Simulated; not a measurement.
# HgAs2O6, r2SCAN: a self-consistent calculation at fixed positions

Program: an electronic-structure code (development build), plane waves with its own PAW datasets. The cell is a known structure type with other elements put in, then strained and with its atoms displaced. It was generated, and needn't be a real material.

## Input

Lengths are in Å, energies in eV and positions fractional. Keys for the starting density, mixing and convergence are left out.

```yaml
crystal:
  lattice:
    - [4.947445, 0.02364, -0.043135]
    - [-2.45325, 4.198498, -0.023465]
    - [-0.043484, -0.05242, 4.955131]
  atoms:
    - { symbol: Hg, position: [0.994566, 0.984656, 0.012457] }
    - { symbol: As, position: [0.307382, 0.638837, 0.501514] }
    - { symbol: As, position: [0.697473, 0.349127, 0.504788] }
    - { symbol: O, position: [0.597282, 0.983265, 0.275145] }
    - { symbol: O, position: [0.99306, 0.627163, 0.286562] }
    - { symbol: O, position: [0.375189, 0.378382, 0.280693] }
    - { symbol: O, position: [0.062536, 0.399651, 0.756433] }
    - { symbol: O, position: [0.319733, 0.003301, 0.699037] }
    - { symbol: O, position: [0.65119, 0.640478, 0.707992] }
kpoints:
  mp_grid: { grid: [4, 4, 4], shift: [0.5, 0.0, 0.0] }
magnetization:
  spin_polarized: false
scf:
  occupations: { method: gaussian, width: 0.0602 }
  lower_state_search: "off"
hamiltonian:
  pseudopotentials: { kind: paw }
  xc: r2scan
basis:
  ecutwfc: 500
```

## Result

- Free energy: -26960.6956 eV per cell, -2995.6328 eV per atom (its zero depends on the PAW datasets)
- Energy extrapolated to zero smearing: -26960.6956 eV per cell
- Valence electrons: 86
- k-points at the start of the run: 32
- Spin: not polarised

Electrons near each atom are the smooth valence density's integral over a sphere (radii in Å: Hg 1.40, As 1.40, O 0.95). The spheres may overlap, only waves up to 11 Å⁻¹ are summed, and the values aren't ionic charges.

| Atom | Electrons |
|---|---|
| Hg 1 | 18.51 |
| As 2 | 15.75 |
| As 3 | 15.20 |
| O 4 | 5.66 |
| O 5 | 5.82 |
| O 6 | 5.75 |
| O 7 | 5.73 |
| O 8 | 5.65 |
| O 9 | 5.75 |

Long-wave Fourier components of the smooth valence density, as the integral over the cell of the density times exp(-iG·r), in electrons:

| h k l | d, Å | Re | Im |
|---|---|---|---|
| 0 0 1 | 4.954 | -14.3 | -0.93 |
| 1 0 0 | 4.282 | 4.32 | -2.34 |
| 1 -1 0 | 4.248 | 1.21 | -1.36 |
| 0 1 0 | 4.210 | -3.37 | 2.45 |
| 1 0 -1 | 3.282 | 20.3 | -0.31 |
| 0 1 -1 | 3.242 | 25.2 | 2.07 |
| 1 -1 -1 | 3.231 | 23.4 | -0.42 |
| 1 -1 1 | 3.218 | 23.8 | 1.39 |
| 1 0 1 | 3.199 | 23.1 | 1.88 |
| 0 1 1 | 3.175 | 25.3 | -1.06 |
| 0 0 2 | 2.477 | 6.75 | -1.88 |
| 2 -1 0 | 2.473 | 17.8 | -0.88 |
| 1 1 0 | 2.451 | 14.0 | 2.01 |
| 1 -2 0 | 2.431 | 16.9 | -4.07 |

This state isn't known to be the ground state.
